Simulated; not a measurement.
# Hg4Se3I2, r2SCAN: a self-consistent calculation at fixed positions

Program: an electronic-structure code (development build), plane waves with its own PAW datasets. The cell is a known structure type with other elements put in, then strained and with its atoms displaced. It was generated, and needn't be a real material.

## Input

Lengths are in Å, energies in eV and positions fractional. Keys for the starting density, mixing and convergence are left out.

```yaml
crystal:
  lattice:
    - [-0.111564, 4.347905, 0.009844]
    - [7.262209, -2.362613, -0.009083]
    - [-0.015199, 2.153346, -8.604536]
  atoms:
    - { symbol: Hg, position: [0.103289, 0.876211, 0.643461] }
    - { symbol: Hg, position: [0.886915, 0.165711, 0.356525] }
    - { symbol: Se, position: [0.035692, 0.035714, 0.006926] }
    - { symbol: I, position: [0.267076, 0.954664, 0.338928] }
    - { symbol: I, position: [0.716308, 0.075106, 0.641989] }
    - { symbol: Se, position: [0.435553, 0.568955, 0.763293] }
    - { symbol: Se, position: [0.607087, 0.450927, 0.222531] }
    - { symbol: Hg, position: [0.289832, 0.715475, 0.140034] }
    - { symbol: Hg, position: [0.74132, 0.28198, 0.849561] }
kpoints:
  mp_grid: { grid: [5, 3, 2], shift: [0.0, 0.0, 0.0] }
magnetization:
  spin_polarized: false
scf:
  occupations: { method: methfessel_paxton, width: 0.1599 }
  lower_state_search: "off"
hamiltonian:
  pseudopotentials: { kind: paw }
  xc: r2scan
total_charge: -2
basis:
  ecutwfc: 500
```

## Result

- Free energy: -86776.0848 eV per cell, -9641.7872 eV per atom (its zero depends on the PAW datasets)
- Energy extrapolated to zero smearing: -86776.0826 eV per cell
- Valence electrons: 164
- k-points at the start of the run: 16
- Spin: not polarised

Electrons near each atom are the smooth valence density's integral over a sphere (radii in Å: Hg 1.40, Se 1.40, I 1.40). The spheres may overlap, only waves up to 11 Å⁻¹ are summed, and the values aren't ionic charges.

| Atom | Electrons |
|---|---|
| Hg 1 | 18.83 |
| Hg 2 | 18.85 |
| Se 3 | 14.95 |
| I 4 | 15.52 |
| I 5 | 15.67 |
| Se 6 | 14.88 |
| Se 7 | 14.90 |
| Hg 8 | 18.64 |
| Hg 9 | 18.74 |

Long-wave Fourier components of the smooth valence density, as its integral over the cell times exp(-iG·r), in electrons:

| h k l | d, Å | Re | Im |
|---|---|---|---|
| 0 0 1 | 8.609 | 0.66 | -0.83 |
| 0 1 0 | 7.199 | 29.5 | -7.19 |
| 0 1 1 | 5.537 | -18.4 | 2.09 |
| 0 1 -1 | 5.509 | -25.4 | 0.06 |
| 0 0 2 | 4.305 | -35.5 | -4.89 |
| 1 -1 0 | 4.104 | -12.9 | -0.08 |
| 1 -1 1 | 4.092 | -0.02 | 2.50 |
| 1 0 0 | 3.991 | 5.74 | 1.02 |
| 1 0 1 | 3.986 | -20.9 | -4.51 |
| 0 1 2 | 3.703 | 63.0 | -3.91 |
| 0 1 -2 | 3.686 | -14.4 | -0.70 |
| 0 2 0 | 3.600 | 12.6 | -9.24 |
| 1 -1 -1 | 3.409 | 9.97 | -0.12 |
| 1 -1 2 | 3.390 | 3.76 | -0.53 |

This state isn't known to be the ground state.
